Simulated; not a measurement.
# ReGdSr2O6, PBE +U: a self-consistent calculation at fixed positions

Program: an electronic-structure code (development build), plane waves with its own PAW datasets. The cell is a known structure type with other elements put in, at an estimated volume. It was generated, and needn't be a real material.

## Input

Lengths are in Å, energies in eV and positions fractional. Keys for the starting density, mixing and convergence are left out.

```yaml
crystal:
  lattice:
    - [0.0, 4.18151688, 4.18151688]
    - [4.18151688, 0.0, 4.18151688]
    - [4.18151688, 4.18151688, 0.0]
  atoms:
    - { symbol: Re, position: [0.0, 0.0, 0.0] }
    - { symbol: Gd, position: [0.5, 0.5, 0.5] }
    - { symbol: Sr, position: [0.25, 0.25, 0.25] }
    - { symbol: Sr, position: [0.75, 0.75, 0.75] }
    - { symbol: O, position: [0.75, 0.25, 0.25] }
    - { symbol: O, position: [0.25, 0.75, 0.25] }
    - { symbol: O, position: [0.25, 0.75, 0.75] }
    - { symbol: O, position: [0.75, 0.25, 0.75] }
    - { symbol: O, position: [0.25, 0.25, 0.75] }
    - { symbol: O, position: [0.75, 0.75, 0.25] }
kpoints:
  mp_grid: { grid: [4, 4, 4], shift: [0.0, 0.0, 0.0] }
magnetization:
  spin_polarized: true
scf:
  occupations: { method: gaussian, width: 0.1972 }
  lower_state_search: standard
hamiltonian:
  pseudopotentials: { kind: paw }
  xc: pbe
  hubbard:
    projectors: all-electron-ortho-atomic
    sites: [{ species: Gd, l: f, u: 4.31, j: 0.57 }]
basis:
  ecutwfc: 420
```

## Result

- Free energy: -30701.7245 eV per cell, -3070.1725 eV per atom (its zero depends on the PAW datasets)
- Energy extrapolated to zero smearing: -30701.6894 eV per cell
- Valence electrons: 89
- k-points at the start of the run: 36 (the crystal's symmetry wasn't imposed)
- Spin: collinear
- Total spin moment of the cell: about -5.0 μB

Electrons near each atom are the smooth valence density's integral over a sphere (radii in Å: Re 1.40, Gd 1.40, Sr 1.40, O 0.95). The spheres may overlap, only waves up to 11 Å⁻¹ are summed, and the values aren't ionic charges. The spin moments are the program's own, from other spheres that don't overlap.

| Atom | Electrons | Spin moment, μB |
|---|---|---|
| Re 1 | 13.59 | 1.01 |
| Gd 2 | 16.59 | -6.67 |
| Sr 3 | 7.94 | 0.01 |
| Sr 4 | 7.94 | 0.01 |
| O 5 | 5.69 | 0.03 |
| O 6 | 5.69 | 0.03 |
| O 7 | 5.69 | 0.03 |
| O 8 | 5.69 | 0.03 |
| O 9 | 5.69 | 0.03 |
| O 10 | 5.69 | 0.03 |

Eigenvalues of the Hubbard occupation matrices (spin up; spin down):

- Gd 2 4f: 0.00 0.01 0.01 0.01 0.03 0.03 0.03; 0.99 0.99 0.99 1.00 1.00 1.00 1.00

Long-wave Fourier components of the smooth valence density, as its integral over the cell times exp(-iG·r), in electrons:

| h k l | d, Å | Re | Im |
|---|---|---|---|
| 0 1 0 | 4.828 | -2.74 | 0.00 |
| 1 0 0 | 4.828 | -2.74 | 0.00 |
| 1 1 1 | 4.828 | -2.74 | 0.00 |
| 0 0 1 | 4.828 | -2.74 | 0.00 |
| 0 1 1 | 4.181 | 21.6 | 0.00 |
| 1 0 1 | 4.181 | 21.6 | 0.00 |
| 1 1 0 | 4.181 | 21.6 | 0.00 |
| 1 2 1 | 2.957 | 18.4 | 0.00 |
| 1 -1 0 | 2.957 | 18.4 | 0.00 |
| 2 1 1 | 2.957 | 18.4 | 0.00 |
| 0 1 -1 | 2.957 | 18.4 | 0.00 |
| 1 0 -1 | 2.957 | 18.4 | 0.00 |
| 1 1 2 | 2.957 | 18.4 | 0.00 |
| 0 1 2 | 2.522 | -2.32 | 0.00 |

This state isn't known to be the ground state.
